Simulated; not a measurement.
# Gd4In2Ge4, PBE: a self-consistent calculation at fixed positions

Program: an electronic-structure code (development build), plane waves with its own PAW datasets. The cell is strained, with displaced atoms. It was generated, and needn't be a real material.

## Input

Lengths are in Å, energies in eV and positions fractional. Keys for the starting density, mixing and convergence are left out.

```yaml
crystal:
  lattice:
    - [7.479062, 0.035027, 0.05011]
    - [0.035027, 7.616472, -0.001756]
    - [0.028878, -0.001012, 4.33976]
  atoms:
    - { symbol: Gd, position: [0.1478, 0.691321, 0.479856] }
    - { symbol: Gd, position: [0.341062, 0.180733, 0.555185] }
    - { symbol: Gd, position: [0.801202, 0.350569, 0.434602] }
    - { symbol: Gd, position: [0.68314, 0.832237, 0.437824] }
    - { symbol: In, position: [0.014401, 0.000936, 0.939391] }
    - { symbol: In, position: [0.494269, 0.509808, 0.943965] }
    - { symbol: Ge, position: [0.424168, 0.871013, 0.98635] }
    - { symbol: Ge, position: [0.113526, 0.368555, 0.00138] }
    - { symbol: Ge, position: [0.64779, 0.115422, 0.988017] }
    - { symbol: Ge, position: [0.896671, 0.628925, 0.98989] }
kpoints:
  mp_grid: { grid: [3, 3, 4], shift: [0.5, 0.5, 0.5] }
magnetization:
  spin_polarized: true
scf:
  occupations: { method: fermi_dirac, width: 0.0603 }
hamiltonian:
  pseudopotentials: { kind: paw }
  xc: pbe
basis:
  ecutwfc: 420
```

## Result

- Free energy: -65710.6849 eV per cell, -6571.0685 eV per atom (its zero depends on the PAW datasets)
- Energy extrapolated to zero smearing: -65710.6444 eV per cell
- Valence electrons: 154
- k-points at the start of the run: 18
- Spin: collinear
- Total spin moment of the cell: about 0.0 μB

Electrons near each atom are the smooth valence density's integral over a sphere (radii in Å: Gd 1.40, In 1.40, Ge 1.40). The spheres may overlap, only waves up to 11 Å⁻¹ are summed, and the values aren't ionic charges. The spin moments are the program's own, from other spheres that don't overlap.

| Atom | Electrons | Spin moment, μB |
|---|---|---|
| Gd 1 | 15.69 | -6.94 |
| Gd 2 | 15.68 | -6.93 |
| Gd 3 | 15.70 | 6.94 |
| Gd 4 | 15.77 | 6.93 |
| In 5 | 11.46 | 0.01 |
| In 6 | 11.46 | 0.00 |
| Ge 7 | 13.05 | 0.01 |
| Ge 8 | 12.97 | 0.01 |
| Ge 9 | 13.06 | -0.01 |
| Ge 10 | 13.09 | 0.00 |

Long-wave Fourier components of the smooth valence density, as its integral over the cell times exp(-iG·r), in electrons:

| h k l | d, Å | Re | Im |
|---|---|---|---|
| 0 1 0 | 7.616 | 0.37 | 2.77 |
| 1 0 0 | 7.478 | 0.26 | 5.91 |
| 1 1 0 | 5.361 | -18.2 | 3.62 |
| 1 -1 0 | 5.311 | -15.6 | -2.31 |
| 0 0 1 | 4.340 | 13.7 | 1.90 |
| 0 2 0 | 3.808 | -9.83 | 3.55 |
| 1 0 1 | 3.775 | 11.7 | -2.93 |
| 0 1 -1 | 3.771 | -3.32 | -4.72 |
| 0 1 1 | 3.769 | 5.73 | 3.33 |
| 2 0 0 | 3.739 | -0.98 | -5.26 |
| 1 0 -1 | 3.732 | -10.3 | 3.96 |
| 1 2 0 | 3.406 | -7.91 | 1.71 |
| 1 1 1 | 3.388 | -0.17 | -1.33 |
| 1 -2 0 | 3.381 | 5.63 | 7.79 |

This state isn't known to be the ground state.
